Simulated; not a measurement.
# BCe2, PBE: a self-consistent calculation at fixed positions

Program: an electronic-structure code (development build), plane waves with its own PAW datasets. The system is an isolated atom, molecule or cluster in a periodic box.

## Input

Lengths are in Å, energies in eV and positions fractional. Keys for the starting density, mixing and convergence are left out.

```yaml
crystal:
  lattice:
    - [13.326074, 0.0, 0.0]
    - [0.0, 13.326074, 0.0]
    - [0.0, 0.0, 13.326074]
  atoms:
    - { symbol: B, position: [0.5, 0.5, 0.5] }
    - { symbol: Ce, position: [0.5, 0.34680473, 0.624226289], spin: 1 }
    - { symbol: Ce, position: [0.5, 0.34680473, 0.375773711], spin: 1 }
kpoints:
  mp_grid: { grid: [1, 1, 1], shift: [0.0, 0.0, 0.0] }
magnetization:
  spin_polarized: true
scf:
  occupations: { method: fermi_dirac }
hamiltonian:
  pseudopotentials: { kind: paw }
  xc: pbe
basis:
  ecutwfc: 420
```

## Result

- Free energy: -13298.2873 eV per cell, -4432.7624 eV per atom (its zero depends on the PAW datasets)
- Energy extrapolated to zero smearing: -13297.9873 eV per cell
- Valence electrons: 27
- k-points at the start of the run: 1 (the crystal's symmetry wasn't imposed)
- Spin: collinear
- Total spin moment of the cell: about 3.9 μB

Electrons near each atom are the smooth valence density's integral over a sphere (radii in Å: B 1.15, Ce 1.40). The spheres may overlap, only waves up to 11 Å⁻¹ are summed, and the values aren't ionic charges. The spin moments are the program's own, from other spheres that don't overlap.

| Atom | Electrons | Spin moment, μB |
|---|---|---|
| B 1 | 2.23 | 0.50 |
| Ce 2 | 9.35 | 1.27 |
| Ce 3 | 9.35 | 1.27 |

Long-wave Fourier components of the smooth valence density, as its integral over the cell times exp(-iG·r), in electrons:

| h k l | d, Å | Re | Im |
|---|---|---|---|
| 0 0 1 | 13.326 | -19.2 | 0.00 |
| 0 1 0 | 13.326 | -15.9 | -18.2 |
| 1 0 0 | 13.326 | -25.5 | 0.00 |
| 0 1 1 | 9.423 | 11.7 | 12.3 |
| 0 1 -1 | 9.423 | 11.7 | 12.3 |
| 1 0 1 | 9.423 | 18.2 | 0.00 |
| 1 0 -1 | 9.423 | 18.2 | 0.00 |
| 1 1 0 | 9.423 | 15.1 | 17.3 |
| 1 -1 0 | 9.423 | 15.1 | -17.3 |
| 1 1 1 | 7.694 | -11.1 | -11.7 |
| 1 1 -1 | 7.694 | -11.1 | -11.7 |
| 1 -1 1 | 7.694 | -11.1 | 11.7 |
| 1 -1 -1 | 7.694 | -11.1 | 11.7 |
| 0 0 2 | 6.663 | 3.58 | 0.00 |

This state isn't known to be the ground state.
